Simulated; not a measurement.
# Au2C4Rb2, r2SCAN: a self-consistent calculation at fixed positions

Program: an electronic-structure code (development build), plane waves with its own PAW datasets. The cell is a known structure type with other elements put in, at an estimated volume. It was generated, and needn't be a real material.

## Input

Lengths are in Å, energies in eV and positions fractional. Keys for the starting density, mixing and convergence are left out.

```yaml
crystal:
  lattice:
    - [5.082727, 0.0, 0.0]
    - [0.0, 5.082727, 0.0]
    - [0.0, 0.0, 8.548077]
  atoms:
    - { symbol: Au, position: [0.5, 0.5, 0.0] }
    - { symbol: Au, position: [0.5, 0.5, 0.5] }
    - { symbol: C, position: [0.1219, 0.5, 0.5] }
    - { symbol: C, position: [0.5, 0.1219, 0.0] }
    - { symbol: C, position: [0.8781, 0.5, 0.5] }
    - { symbol: C, position: [0.5, 0.8781, 0.0] }
    - { symbol: Rb, position: [0.0, 0.0, 0.25] }
    - { symbol: Rb, position: [0.0, 0.0, 0.75] }
kpoints:
  mp_grid: { grid: [4, 4, 2], shift: [0.5, 0.5, 0.0] }
magnetization:
  spin_polarized: false
scf:
  occupations: { method: fermi_dirac }
  lower_state_search: "off"
hamiltonian:
  pseudopotentials: { kind: paw }
  xc: r2scan
basis:
  ecutwfc: 500
```

## Result

- Free energy: -33888.4604 eV per cell, -4236.0576 eV per atom (its zero depends on the PAW datasets)
- Energy extrapolated to zero smearing: -33888.4604 eV per cell
- Valence electrons: 72
- k-points at the start of the run: 6
- Spin: not polarised

Electrons near each atom are the smooth valence density's integral over a sphere (radii in Å: Au 1.40, C 1.06, Rb 1.40). The spheres may overlap, only waves up to 11 Å⁻¹ are summed, and the values aren't ionic charges.

| Atom | Electrons |
|---|---|
| Au 1 | 18.27 |
| Au 2 | 18.27 |
| C 3 | 4.43 |
| C 4 | 4.43 |
| C 5 | 4.43 |
| C 6 | 4.43 |
| Rb 7 | 7.44 |
| Rb 8 | 7.44 |

Long-wave Fourier components of the smooth valence density, as the integral over the cell of the density times exp(-iG·r), in electrons:

| h k l | d, Å | Re | Im |
|---|---|---|---|
| 0 1 0 | 5.083 | -20.7 | 0.00 |
| 1 0 0 | 5.083 | -20.7 | 0.00 |
| 0 1 1 | 4.369 | 10.9 | 0.00 |
| 0 1 -1 | 4.369 | 10.9 | 0.00 |
| 1 0 1 | 4.369 | -10.9 | 0.00 |
| 1 0 -1 | 4.369 | -10.9 | 0.00 |
| 0 0 2 | 4.274 | 30.3 | 0.00 |
| 1 1 0 | 3.594 | 29.0 | 0.00 |
| 1 -1 0 | 3.594 | 29.0 | 0.00 |
| 0 1 2 | 3.271 | -35.7 | 0.00 |
| 0 1 -2 | 3.271 | -35.7 | 0.00 |
| 1 0 2 | 3.271 | -35.7 | 0.00 |
| 1 0 -2 | 3.271 | -35.7 | 0.00 |
| 1 1 2 | 2.751 | 7.99 | 0.00 |

This state isn't known to be the ground state.
